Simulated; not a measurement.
# Lu4, r2SCAN: a self-consistent calculation at fixed positions

Program: an electronic-structure code (development build), plane waves with its own PAW datasets. The cell is strained, with displaced atoms. It was generated, and needn't be a real material.

## Input

Lengths are in Å, energies in eV and positions fractional. Keys for the starting density, mixing and convergence are left out.

```yaml
crystal:
  lattice:
    - [5.5157, 3.031384, -0.075262]
    - [-1.842208, 3.037691, -0.027889]
    - [-0.037578, -0.072784, 5.691252]
  atoms:
    - { symbol: Lu, position: [0.163137, 0.509549, 0.27039] }
    - { symbol: Lu, position: [0.649463, 0.992464, 0.261692] }
    - { symbol: Lu, position: [0.330209, 0.014709, 0.769008] }
    - { symbol: Lu, position: [0.829193, 0.520128, 0.756062] }
kpoints:
  mp_grid: { grid: [3, 5, 3], shift: [0.5, 0.5, 0.0] }
magnetization:
  spin_polarized: false
scf:
  occupations: { method: fermi_dirac, width: 0.0498 }
  lower_state_search: "off"
hamiltonian:
  pseudopotentials: { kind: paw }
  xc: r2scan
basis:
  ecutwfc: 500
```

## Result

- Free energy: -58974.6047 eV per cell, -14743.6512 eV per atom (its zero depends on the PAW datasets)
- Energy extrapolated to zero smearing: -58974.5689 eV per cell
- Valence electrons: 100
- k-points at the start of the run: 23
- Spin: not polarised

Electrons near each atom are the smooth valence density's integral over a sphere (radii in Å: Lu 1.40). The spheres may overlap, only waves up to 11 Å⁻¹ are summed, and the values aren't ionic charges.

| Atom | Electrons |
|---|---|
| Lu 1 | 22.75 |
| Lu 2 | 22.75 |
| Lu 3 | 22.76 |
| Lu 4 | 22.75 |

Long-wave Fourier components of the smooth valence density, as its integral over the cell times exp(-iG·r), in electrons:

| h k l | d, Å | Re | Im |
|---|---|---|---|
| 1 0 0 | 6.287 | -1.75 | -1.02 |
| 0 0 1 | 5.689 | -0.98 | 0.07 |
| 1 0 -1 | 4.271 | -0.21 | -1.88 |
| 1 0 1 | 4.168 | -2.29 | 1.02 |
| 0 1 0 | 3.549 | 0.10 | 2.63 |
| 1 -1 0 | 3.149 | -33.1 | -3.37 |
| 2 0 0 | 3.143 | -32.3 | -2.73 |
| 1 1 0 | 3.035 | -38.6 | 0.41 |
| 0 1 -1 | 3.034 | 1.08 | -0.14 |
| 0 1 1 | 2.989 | 3.53 | -0.45 |
| 0 0 2 | 2.845 | -65.0 | 11.8 |
| 2 0 -1 | 2.780 | 57.2 | 10.3 |
| 1 -1 1 | 2.758 | 57.5 | 0.72 |
| 1 -1 -1 | 2.752 | -55.7 | -10.8 |

This state isn't known to be the ground state.
